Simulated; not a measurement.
# BaMg2Sc2Si2, r2SCAN: a self-consistent calculation at fixed positions

Program: an electronic-structure code (development build), plane waves with its own PAW datasets. The cell is a known structure type with other elements put in, then strained and with its atoms displaced. It was generated, and needn't be a real material.

## Input

Lengths are in Å, energies in eV and positions fractional. Keys for the starting density, mixing and convergence are left out.

```yaml
crystal:
  lattice:
    - [2.511289, 4.160977, -0.040395]
    - [-2.386395, 4.088869, 0.000995]
    - [-2.506538, 1.295767, 8.851262]
  atoms:
    - { symbol: Ba, position: [0.014694, 0.957308, 0.995931] }
    - { symbol: Mg, position: [0.864872, 0.281247, 0.577417] }
    - { symbol: Mg, position: [0.152704, 0.706975, 0.434875] }
    - { symbol: Sc, position: [0.410434, 0.137844, 0.294443] }
    - { symbol: Sc, position: [0.555172, 0.876078, 0.709728] }
    - { symbol: Si, position: [0.800602, 0.491058, 0.291019] }
    - { symbol: Si, position: [0.249112, 0.534922, 0.724929] }
kpoints:
  mp_grid: { grid: [4, 5, 2], shift: [0.0, 0.5, 0.5] }
magnetization:
  spin_polarized: false
scf:
  occupations: { method: fermi_dirac }
  lower_state_search: "off"
hamiltonian:
  pseudopotentials: { kind: paw }
  xc: r2scan
basis:
  ecutwfc: 500
```

## Result

- Free energy: -15377.5155 eV per cell, -2196.7879 eV per atom (its zero depends on the PAW datasets)
- Energy extrapolated to zero smearing: -15377.3999 eV per cell
- Valence electrons: 60
- k-points at the start of the run: 20
- Spin: not polarised

Electrons near each atom are the smooth valence density's integral over a sphere (radii in Å: Ba 1.40, Mg 1.40, Sc 1.40, Si 1.40). The spheres may overlap, only waves up to 11 Å⁻¹ are summed, and the values aren't ionic charges.

| Atom | Electrons |
|---|---|
| Ba 1 | 7.36 |
| Mg 2 | 9.01 |
| Mg 3 | 9.00 |
| Sc 4 | 9.49 |
| Sc 5 | 9.49 |
| Si 6 | 3.29 |
| Si 7 | 3.28 |

Long-wave Fourier components of the smooth valence density, as its integral over the cell times exp(-iG·r), in electrons:

| h k l | d, Å | Re | Im |
|---|---|---|---|
| 0 0 1 | 8.836 | -15.3 | 1.03 |
| 0 0 2 | 4.418 | -2.24 | 0.34 |
| 1 0 0 | 4.199 | 1.95 | -2.73 |
| 0 1 1 | 4.112 | 1.62 | 2.28 |
| 1 0 -1 | 4.084 | 7.84 | 1.21 |
| 1 1 0 | 4.080 | 0.45 | -0.22 |
| 0 1 0 | 3.954 | 7.72 | 1.11 |
| 1 1 1 | 3.927 | 6.76 | 2.86 |
| 1 0 1 | 3.555 | -8.59 | 0.05 |
| 0 1 2 | 3.537 | -9.26 | 1.51 |
| 1 1 -1 | 3.516 | -7.38 | -0.43 |
| 1 0 -2 | 3.356 | 8.75 | 0.33 |
| 0 1 -1 | 3.255 | 8.53 | 0.48 |
| 1 1 2 | 3.240 | 9.80 | 1.13 |

This state isn't known to be the ground state.
